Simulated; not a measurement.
# Ca, PBE: a self-consistent calculation at fixed positions

Program: an electronic-structure code (development build), plane waves with its own PAW datasets. The cell is a known structure type with other elements put in, then strained and with its atoms displaced. It was generated, and needn't be a real material.

## Input

Lengths are in Å, energies in eV and positions fractional. Keys for the starting density, mixing and convergence are left out.

```yaml
crystal:
  lattice:
    - [-0.028968, 3.090107, 2.967606]
    - [2.970424, 0.106859, 2.83178]
    - [2.97648, 2.960336, 0.100803]
  atoms:
    - { symbol: Ca, position: [0.004921, 0.974963, 0.004479] }
kpoints:
  mp_grid: { grid: [5, 6, 6], shift: [0.5, 0.0, 0.0] }
magnetization:
  spin_polarized: false
scf:
  occupations: { method: fermi_dirac }
  lower_state_search: "off"
hamiltonian:
  pseudopotentials: { kind: paw }
  xc: pbe
basis:
  ecutwfc: 420
```

## Result

- Free energy: -1816.7915 eV per cell, -1816.7915 eV per atom (its zero depends on the PAW datasets)
- Energy extrapolated to zero smearing: -1816.7668 eV per cell
- Valence electrons: 10
- k-points at the start of the run: 92
- Spin: not polarised

Electrons near each atom are the smooth valence density's integral over a sphere (radii in Å: Ca 1.40). The spheres may overlap, only waves up to 11 Å⁻¹ are summed, and the values aren't ionic charges.

| Atom | Electrons |
|---|---|
| Ca 1 | 8.27 |

Long-wave Fourier components of the smooth valence density, as its integral over the cell times exp(-iG·r), in electrons:

| h k l | d, Å | Re | Im |
|---|---|---|---|
| 1 0 0 | 3.502 | 6.15 | -0.19 |
| 1 1 1 | 3.457 | 6.07 | 0.60 |
| 0 0 1 | 3.298 | 5.90 | -0.17 |
| 0 1 0 | 3.288 | 5.82 | 0.92 |
| 0 1 1 | 2.988 | 5.50 | 0.71 |
| 1 0 1 | 2.964 | 5.50 | -0.33 |
| 1 1 0 | 2.842 | 5.29 | 0.67 |
| 2 1 1 | 2.140 | 3.99 | 0.27 |
| 1 -1 0 | 2.112 | 3.86 | -0.74 |
| 1 1 2 | 2.097 | 3.88 | 0.27 |
| 1 0 -1 | 2.071 | 3.82 | -0.01 |
| 1 2 1 | 2.047 | 3.64 | 0.95 |
| 0 1 -1 | 1.973 | 3.49 | 0.66 |
| 2 0 1 | 1.830 | 3.12 | -0.28 |

This state isn't known to be the ground state.
